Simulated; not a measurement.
# Cu4Fe3CoS8, PBE +U: a self-consistent calculation at fixed positions

Program: an electronic-structure code (development build), plane waves with its own PAW datasets. The cell is a crystal's, with a point defect. It was generated, and needn't be a real material.

## Input

Lengths are in Å, energies in eV and positions fractional. Keys for the starting density, mixing and convergence are left out.

```yaml
crystal:
  lattice:
    - [5.242857, 0.025019, -0.047799]
    - [-0.022091, 5.412149, 5.217313]
    - [-0.072129, -5.309574, 5.113237]
  atoms:
    - { symbol: Cu, position: [0.005055, 0.014377, 0.99341], spin: 1.0 }
    - { symbol: Cu, position: [0.005416, 0.497861, 0.504712], spin: 1.0 }
    - { symbol: Cu, position: [0.50216, 0.743083, 0.251804], spin: -1.0 }
    - { symbol: Cu, position: [0.492827, 0.252435, 0.738161], spin: -1.0 }
    - { symbol: Fe, position: [0.508458, 0.25158, 0.248428], spin: -4.0 }
    - { symbol: Co, position: [0.518709, 0.760057, 0.742856], spin: -3.0 }
    - { symbol: Fe, position: [0.994995, 0.497033, 0.998821], spin: 4.0 }
    - { symbol: Fe, position: [0.989516, 0.988101, 0.493912], spin: 4.0 }
    - { symbol: S, position: [0.241279, 0.718927, 0.454036] }
    - { symbol: S, position: [0.250633, 0.215783, 0.965474] }
    - { symbol: S, position: [0.255251, 0.791741, 0.029871] }
    - { symbol: S, position: [0.249964, 0.276154, 0.516842] }
    - { symbol: S, position: [0.747813, 0.980722, 0.229384] }
    - { symbol: S, position: [0.755748, 0.470775, 0.70692] }
    - { symbol: S, position: [0.759267, 0.526886, 0.277232] }
    - { symbol: S, position: [0.743357, 0.032871, 0.775904] }
kpoints:
  mp_grid: { grid: [4, 3, 3], shift: [0.0, 0.5, 0.5] }
magnetization:
  spin_polarized: true
scf:
  occupations: { method: fermi_dirac }
hamiltonian:
  pseudopotentials: { kind: paw }
  xc: pbe
  hubbard:
    sites:
      - { species: Co, l: d, u_eff: 2.41 }
      - { species: Fe, l: d, u_eff: 1.67 }
    projectors: all-electron-ortho-atomic
basis:
  ecutwfc: 420
```

## Result

- Free energy: -52281.0551 eV per cell, -3267.5659 eV per atom (its zero depends on the PAW datasets)
- Energy extrapolated to zero smearing: -52280.9308 eV per cell
- Valence electrons: 189
- k-points at the start of the run: 19
- Spin: collinear
- Total spin moment of the cell: about 1.7 μB

Electrons near each atom are the smooth valence density's integral over a sphere (radii in Å: Cu 1.40, Fe 1.40, Co 1.39, S 1.32). The spheres may overlap, only waves up to 11 Å⁻¹ are summed, and the values aren't ionic charges. The spin moments are the program's own, from other spheres that don't overlap.

| Atom | Electrons | Spin moment, μB |
|---|---|---|
| Cu 1 | 19.48 | 0.03 |
| Cu 2 | 19.63 | 0.02 |
| Cu 3 | 19.44 | 0.02 |
| Cu 4 | 19.43 | 0.01 |
| Fe 5 | 15.17 | -3.40 |
| Co 6 | 16.06 | -2.34 |
| Fe 7 | 15.04 | 3.47 |
| Fe 8 | 15.18 | 3.39 |
| S 9 | 5.65 | 0.04 |
| S 10 | 5.68 | 0.00 |
| S 11 | 5.52 | 0.04 |
| S 12 | 5.65 | 0.00 |
| S 13 | 5.51 | 0.02 |
| S 14 | 5.66 | 0.04 |
| S 15 | 5.60 | 0.00 |
| S 16 | 5.62 | 0.04 |

Long-wave Fourier components of the smooth valence density, as its integral over the cell times exp(-iG·r), in electrons:

| h k l | d, Å | Re | Im |
|---|---|---|---|
| 0 1 0 | 7.512 | 0.32 | -0.60 |
| 0 0 1 | 7.365 | -2.85 | 0.92 |
| 0 1 -1 | 5.360 | 1.39 | -3.49 |
| 1 0 0 | 5.242 | -0.78 | 2.18 |
| 0 1 1 | 5.164 | 25.3 | -0.85 |
| 1 -1 0 | 4.312 | 1.10 | 2.00 |
| 1 0 -1 | 4.311 | 1.96 | -0.58 |
| 1 1 0 | 4.286 | -2.28 | -1.72 |
| 1 0 1 | 4.231 | 1.00 | -1.52 |
| 1 1 -1 | 3.766 | 12.1 | -0.56 |
| 0 2 0 | 3.756 | -1.02 | 0.63 |
| 1 -1 1 | 3.730 | 11.6 | 1.62 |
| 1 -1 -1 | 3.713 | 1.01 | -1.02 |
| 0 0 2 | 3.683 | -1.30 | -0.95 |

This state isn't known to be the ground state.
